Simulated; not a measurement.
# Au2Rb2Zr2, PBE: a self-consistent calculation at fixed positions

Program: an electronic-structure code (development build), plane waves with its own PAW datasets. The cell is a known structure type with other elements put in, at an estimated volume. It was generated, and needn't be a real material.

## Input

Lengths are in Å, energies in eV and positions fractional. Keys for the starting density, mixing and convergence are left out.

```yaml
crystal:
  lattice:
    - [3.327371, 4.087828, 0.0]
    - [3.327371, -4.087828, 0.0]
    - [0.0, 0.0, -6.617454]
  atoms:
    - { symbol: Au, position: [0.0, 0.0, 0.0] }
    - { symbol: Au, position: [0.0, 0.0, 0.5] }
    - { symbol: Rb, position: [0.369, 0.631, 0.75] }
    - { symbol: Rb, position: [0.631, 0.369, 0.25] }
    - { symbol: Zr, position: [0.7933, 0.2067, 0.75] }
    - { symbol: Zr, position: [0.2067, 0.7933, 0.25] }
kpoints:
  mp_grid: { grid: [4, 4, 3], shift: [0.5, 0.5, 0.0] }
magnetization:
  spin_polarized: false
scf:
  occupations: { method: fermi_dirac }
  lower_state_search: "off"
hamiltonian:
  pseudopotentials: { kind: paw }
  xc: pbe
basis:
  ecutwfc: 420
```

## Result

- Free energy: -41193.7069 eV per cell, -6865.6178 eV per atom (its zero depends on the PAW datasets)
- Energy extrapolated to zero smearing: -41193.5846 eV per cell
- Valence electrons: 80
- k-points at the start of the run: 12
- Spin: not polarised

Electrons near each atom are the smooth valence density's integral over a sphere (radii in Å: Au 1.40, Rb 1.40, Zr 1.40). The spheres may overlap, only waves up to 11 Å⁻¹ are summed, and the values aren't ionic charges.

| Atom | Electrons |
|---|---|
| Au 1 | 18.14 |
| Au 2 | 18.14 |
| Rb 3 | 7.52 |
| Rb 4 | 7.52 |
| Zr 5 | 10.37 |
| Zr 6 | 10.37 |

Long-wave Fourier components of the smooth valence density, as its integral over the cell times exp(-iG·r), in electrons:

| h k l | d, Å | Re | Im |
|---|---|---|---|
| 0 1 0 | 5.161 | 28.1 | 0.00 |
| 1 0 0 | 5.161 | 28.1 | 0.00 |
| 1 -1 0 | 4.088 | 14.9 | 0.00 |
| 0 1 1 | 4.070 | 6.72 | 0.00 |
| 0 1 -1 | 4.070 | -6.72 | 0.00 |
| 1 0 1 | 4.070 | -6.72 | 0.00 |
| 1 0 -1 | 4.070 | 6.72 | 0.00 |
| 1 -1 1 | 3.478 | -16.9 | 0.00 |
| 1 -1 -1 | 3.478 | 16.9 | 0.00 |
| 1 1 0 | 3.327 | 47.8 | 0.00 |
| 0 0 2 | 3.309 | 3.26 | 0.00 |
| 0 1 2 | 2.785 | 23.9 | 0.00 |
| 0 1 -2 | 2.785 | 23.9 | 0.00 |
| 1 0 2 | 2.785 | 23.9 | 0.00 |

This state isn't known to be the ground state.
